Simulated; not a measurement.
# Sc3Ag3Sn3, a composed functional: a self-consistent calculation at fixed positions

Program: an electronic-structure code (development build), plane waves with its own PAW datasets. The cell matches entry 4307156 of the Crystallography Open Database, at 1.018 times its volume per atom.

## Input

Lengths are in Å, energies in eV and positions fractional. Keys for the starting density, mixing and convergence are left out.

```yaml
crystal:
  lattice:
    - [3.561831, 6.169271, 0.0]
    - [-3.561831, 6.169271, 0.0]
    - [0.0, 0.0, 4.364526]
  atoms:
    - { symbol: Sc, position: [0.5618, 0.4382, 0.5] }
    - { symbol: Sc, position: [0.4382, 0.0, 0.5] }
    - { symbol: Sc, position: [0.0, 0.5618, 0.5] }
    - { symbol: Ag, position: [0.2434, 0.7566, 0.0] }
    - { symbol: Ag, position: [0.7566, 0.0, 0.0] }
    - { symbol: Ag, position: [0.0, 0.2434, 0.0] }
    - { symbol: Sn, position: [0.6667, 0.6666, 0.0] }
    - { symbol: Sn, position: [0.3333, 0.3334, 0.0] }
    - { symbol: Sn, position: [0.0, 0.0, 0.5] }
kpoints:
  mp_grid: { grid: [3, 3, 4], shift: [0.0, 0.0, 0.0] }
magnetization:
  spin_polarized: false
scf:
  occupations: { method: fermi_dirac }
  lower_state_search: "off"
hamiltonian:
  pseudopotentials: { kind: paw }
  xc: { exchange: r2scan, correlation: pbe }
basis:
  ecutwfc: 500
```

## Result

- Free energy: -47351.4748 eV per cell, -5261.2750 eV per atom (its zero depends on the PAW datasets)
- Energy extrapolated to zero smearing: -47351.4406 eV per cell
- Valence electrons: 132
- k-points at the start of the run: 12
- Spin: not polarised

Electrons near each atom are the smooth valence density's integral over a sphere (radii in Å: Sc 1.40, Ag 1.40, Sn 1.40). The spheres may overlap, only waves up to 11 Å⁻¹ are summed, and the values aren't ionic charges.

| Atom | Electrons |
|---|---|
| Sc 1 | 9.35 |
| Sc 2 | 9.35 |
| Sc 3 | 9.35 |
| Ag 4 | 18.20 |
| Ag 5 | 18.20 |
| Ag 6 | 18.20 |
| Sn 7 | 12.50 |
| Sn 8 | 12.50 |
| Sn 9 | 12.41 |

Long-wave Fourier components of the smooth valence density, as its integral over the cell times exp(-iG·r), in electrons:

| h k l | d, Å | Re | Im |
|---|---|---|---|
| 0 1 0 | 6.169 | 10.5 | 0.00 |
| 1 0 0 | 6.169 | 10.5 | 0.00 |
| 1 1 0 | 6.169 | 10.5 | 0.00 |
| 0 0 1 | 4.364 | 32.8 | 0.00 |
| 0 1 1 | 3.563 | 2.58 | 0.00 |
| 0 1 -1 | 3.563 | 2.58 | 0.00 |
| 1 0 1 | 3.563 | 2.59 | 0.00 |
| 1 0 -1 | 3.563 | 2.59 | 0.00 |
| 1 1 1 | 3.563 | 2.59 | 0.00 |
| 1 1 -1 | 3.563 | 2.59 | 0.00 |
| 1 2 0 | 3.562 | 7.19 | 16.6 |
| 1 -1 0 | 3.562 | 7.19 | 16.6 |
| 2 1 0 | 3.562 | 7.19 | -16.6 |
| 0 2 0 | 3.085 | 2.58 | 0.00 |

This state isn't known to be the ground state.
